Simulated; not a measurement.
# Ti12Al4, PBE: a self-consistent calculation at fixed positions

Program: an electronic-structure code (development build), plane waves with its own PAW datasets. The cell is strained, with displaced atoms. It was generated, and needn't be a real material.

## Input

Lengths are in Å, energies in eV and positions fractional. Keys for the starting density, mixing and convergence are left out.

```yaml
crystal:
  lattice:
    - [2.590176, 4.924023, -0.078337]
    - [-2.873072, 5.087353, -0.122405]
    - [0.071316, -0.18756, 9.551602]
  atoms:
    - { symbol: Ti, position: [0.866953, 0.311776, 0.124424] }
    - { symbol: Ti, position: [0.818365, 0.353947, 0.625126] }
    - { symbol: Ti, position: [0.647454, 0.156907, 0.361989] }
    - { symbol: Ti, position: [0.672176, 0.142338, 0.87975] }
    - { symbol: Ti, position: [0.819845, 0.842973, 0.145118] }
    - { symbol: Ti, position: [0.847567, 0.813078, 0.620387] }
    - { symbol: Ti, position: [0.184787, 0.665205, 0.382622] }
    - { symbol: Ti, position: [0.139257, 0.66421, 0.880403] }
    - { symbol: Ti, position: [0.358804, 0.82184, 0.113656] }
    - { symbol: Ti, position: [0.366312, 0.825236, 0.632359] }
    - { symbol: Ti, position: [0.183342, 0.186134, 0.372956] }
    - { symbol: Ti, position: [0.179172, 0.186699, 0.878272] }
    - { symbol: Al, position: [0.330941, 0.348082, 0.098402] }
    - { symbol: Al, position: [0.347077, 0.326793, 0.621236] }
    - { symbol: Al, position: [0.647196, 0.675794, 0.390347] }
    - { symbol: Al, position: [0.64084, 0.65925, 0.88161] }
kpoints:
  mp_grid: { grid: [4, 4, 2], shift: [0.5, 0.0, 0.0] }
magnetization:
  spin_polarized: false
scf:
  occupations: { method: fermi_dirac }
  lower_state_search: "off"
hamiltonian:
  pseudopotentials: { kind: paw }
  xc: pbe
basis:
  ecutwfc: 420
```

## Result

- Free energy: -32148.2863 eV per cell, -2009.2679 eV per atom (its zero depends on the PAW datasets)
- Energy extrapolated to zero smearing: -32148.0221 eV per cell
- Valence electrons: 156
- k-points at the start of the run: 16
- Spin: not polarised

Electrons near each atom are the smooth valence density's integral over a sphere (radii in Å: Ti 1.40, Al 1.40). The spheres may overlap, only waves up to 11 Å⁻¹ are summed, and the values aren't ionic charges.

| Atom | Electrons |
|---|---|
| Ti 1 | 11.00 |
| Ti 2 | 11.00 |
| Ti 3 | 11.10 |
| Ti 4 | 11.04 |
| Ti 5 | 11.05 |
| Ti 6 | 11.04 |
| Ti 7 | 11.01 |
| Ti 8 | 11.06 |
| Ti 9 | 11.03 |
| Ti 10 | 11.07 |
| Ti 11 | 11.01 |
| Ti 12 | 11.10 |
| Al 13 | 2.46 |
| Al 14 | 2.38 |
| Al 15 | 2.43 |
| Al 16 | 2.41 |

Long-wave Fourier components of the smooth valence density, as its integral over the cell times exp(-iG·r), in electrons:

| h k l | d, Å | Re | Im |
|---|---|---|---|
| 0 0 1 | 9.545 | 0.89 | -0.82 |
| 1 1 0 | 4.996 | 6.22 | 2.02 |
| 0 1 0 | 4.909 | 13.9 | 0.95 |
| 0 0 2 | 4.773 | 0.56 | 0.31 |
| 1 0 0 | 4.677 | 11.5 | 0.12 |
| 1 1 -1 | 4.499 | -1.40 | 0.35 |
| 0 1 -1 | 4.423 | 5.22 | 0.48 |
| 1 1 1 | 4.357 | 1.58 | -0.85 |
| 0 1 1 | 4.311 | 0.72 | -5.24 |
| 1 0 -1 | 4.210 | 2.60 | -1.18 |
| 1 0 1 | 4.189 | 1.93 | 0.47 |
| 1 1 -2 | 3.520 | 31.1 | 1.36 |
| 0 1 -2 | 3.477 | -27.8 | -0.20 |
| 1 1 2 | 3.386 | -28.4 | -4.12 |

This state isn't known to be the ground state.
